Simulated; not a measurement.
# Cl8SbI3, a composed functional: a self-consistent calculation at fixed positions

Program: an electronic-structure code (development build), plane waves with its own PAW datasets. The cell is strained, with displaced atoms. It was generated, and needn't be a real material.

## Input

Lengths are in Å, energies in eV and positions fractional. Keys for the starting density, mixing and convergence are left out.

```yaml
crystal:
  lattice:
    - [6.932413, -0.210317, 0.080246]
    - [0.809694, 7.124558, 0.008782]
    - [1.03595, 0.049295, 7.962014]
  atoms:
    - { symbol: Cl, position: [0.458981, 0.245713, 0.939027] }
    - { symbol: Cl, position: [0.503284, 0.783792, 0.084321] }
    - { symbol: Cl, position: [0.807177, 0.22665, 0.505647] }
    - { symbol: Cl, position: [0.161573, 0.754163, 0.482009] }
    - { symbol: Cl, position: [0.716148, 0.71502, 0.406392] }
    - { symbol: Cl, position: [0.284952, 0.312029, 0.599597] }
    - { symbol: Sb, position: [0.989118, 0.4798, 0.480103] }
    - { symbol: I, position: [0.95813, 0.022965, 0.992539] }
    - { symbol: I, position: [0.657124, 0.206495, 0.171763] }
    - { symbol: I, position: [0.337586, 0.778212, 0.839793] }
    - { symbol: Cl, position: [0.11242, 0.407039, 0.167482] }
    - { symbol: Cl, position: [0.855933, 0.570653, 0.819876] }
kpoints:
  mp_grid: { grid: [3, 3, 3], shift: [0.0, 0.5, 0.5] }
magnetization:
  spin_polarized: false
scf:
  occupations: { method: fermi_dirac }
  lower_state_search: "off"
hamiltonian:
  pseudopotentials: { kind: paw }
  xc: { exchange: r2scan, correlation: pbe }
basis:
  ecutwfc: 500
```

## Result

- Free energy: -37754.5332 eV per cell, -3146.2111 eV per atom (its zero depends on the PAW datasets)
- Energy extrapolated to zero smearing: -37754.5275 eV per cell
- Valence electrons: 122
- k-points at the start of the run: 14
- Spin: not polarised

Electrons near each atom are the smooth valence density's integral over a sphere (radii in Å: Cl 1.28, Sb 1.40, I 1.40). The spheres may overlap, only waves up to 11 Å⁻¹ are summed, and the values aren't ionic charges.

| Atom | Electrons |
|---|---|
| Cl 1 | 6.12 |
| Cl 2 | 6.14 |
| Cl 3 | 6.25 |
| Cl 4 | 6.21 |
| Cl 5 | 6.16 |
| Cl 6 | 6.15 |
| Sb 7 | 12.85 |
| I 8 | 15.00 |
| I 9 | 14.92 |
| I 10 | 14.91 |
| Cl 11 | 6.15 |
| Cl 12 | 6.12 |

Long-wave Fourier components of the smooth valence density, as its integral over the cell times exp(-iG·r), in electrons:

| h k l | d, Å | Re | Im |
|---|---|---|---|
| 0 0 1 | 7.949 | 11.9 | -2.27 |
| 0 1 0 | 7.145 | -3.36 | -3.80 |
| 1 0 0 | 6.845 | 10.7 | 4.44 |
| 1 0 1 | 5.585 | 4.06 | -0.17 |
| 0 1 1 | 5.342 | 10.6 | -1.68 |
| 0 1 -1 | 5.287 | 43.5 | -0.11 |
| 1 1 0 | 5.155 | 8.49 | 1.09 |
| 1 0 -1 | 4.864 | -32.6 | 0.65 |
| 1 -1 0 | 4.755 | -24.9 | 7.20 |
| 1 1 1 | 4.565 | 35.5 | 3.90 |
| 1 -1 1 | 4.252 | 14.0 | 8.72 |
| 1 1 -1 | 4.119 | 12.3 | -1.45 |
| 0 0 2 | 3.975 | 23.0 | 3.99 |
| 1 -1 -1 | 3.929 | 5.24 | 0.75 |

This state isn't known to be the ground state.
